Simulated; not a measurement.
# Mg3Fe3I3, RPBE: a self-consistent calculation at fixed positions

Program: an electronic-structure code (development build), plane waves with its own PAW datasets. The cell is a known structure type with other elements put in, at an estimated volume. It was generated, and needn't be a real material.

## Input

Lengths are in Å, energies in eV and positions fractional. Keys for the starting density, mixing and convergence are left out.

```yaml
crystal:
  lattice:
    - [4.834048, 8.372812, 0.0]
    - [-4.834048, 8.372812, 0.0]
    - [0.0, 0.0, 3.762967]
  atoms:
    - { symbol: Mg, position: [0.814, 0.365, 0.5] }
    - { symbol: Mg, position: [0.365, 0.821, 0.5] }
    - { symbol: Mg, position: [0.821, 0.814, 0.5] }
    - { symbol: Fe, position: [0.184, 0.184, 0.5] }
    - { symbol: Fe, position: [0.184, 0.632, 0.5] }
    - { symbol: Fe, position: [0.632, 0.184, 0.5] }
    - { symbol: I, position: [0.517, 0.981, 0.0] }
    - { symbol: I, position: [0.981, 0.502, 0.0] }
    - { symbol: I, position: [0.502, 0.517, 0.0] }
kpoints:
  mp_grid: { grid: [2, 2, 5], shift: [0.0, 0.0, 0.0] }
magnetization:
  spin_polarized: false
scf:
  occupations: { method: fermi_dirac, width: 0.0229 }
  lower_state_search: "off"
hamiltonian:
  pseudopotentials: { kind: paw }
  xc: rpbe
basis:
  ecutwfc: 420
```

## Result

- Free energy: -41788.8792 eV per cell, -4643.2088 eV per atom (its zero depends on the PAW datasets)
- Energy extrapolated to zero smearing: -41788.8269 eV per cell
- Valence electrons: 129
- k-points at the start of the run: 6
- Spin: not polarised

Electrons near each atom are the smooth valence density's integral over a sphere (radii in Å: Mg 1.40, Fe 1.40, I 1.40). The spheres may overlap, only waves up to 11 Å⁻¹ are summed, and the values aren't ionic charges.

| Atom | Electrons |
|---|---|
| Mg 1 | 8.69 |
| Mg 2 | 8.69 |
| Mg 3 | 8.69 |
| Fe 4 | 14.91 |
| Fe 5 | 14.91 |
| Fe 6 | 14.91 |
| I 7 | 15.04 |
| I 8 | 15.04 |
| I 9 | 15.04 |

Long-wave Fourier components of the smooth valence density, as its integral over the cell times exp(-iG·r), in electrons:

| h k l | d, Å | Re | Im |
|---|---|---|---|
| 0 1 0 | 8.373 | -12.1 | -2.93 |
| 1 0 0 | 8.373 | -12.1 | -2.93 |
| 1 1 0 | 8.373 | -12.1 | 2.93 |
| 1 -1 0 | 4.834 | -33.2 | 1.79 |
| 1 2 0 | 4.834 | -33.2 | 1.79 |
| 2 1 0 | 4.834 | -33.2 | -1.79 |
| 0 2 0 | 4.186 | 6.89 | -12.8 |
| 2 0 0 | 4.186 | 6.89 | -12.8 |
| 2 2 0 | 4.186 | 6.89 | 12.8 |
| 0 0 1 | 3.763 | -25.5 | 0.00 |
| 0 1 1 | 3.432 | -14.1 | 8.12 |
| 0 1 -1 | 3.432 | -14.1 | 8.12 |
| 1 0 1 | 3.432 | -14.1 | 8.12 |
| 1 0 -1 | 3.432 | -14.1 | 8.12 |

This state isn't known to be the ground state.
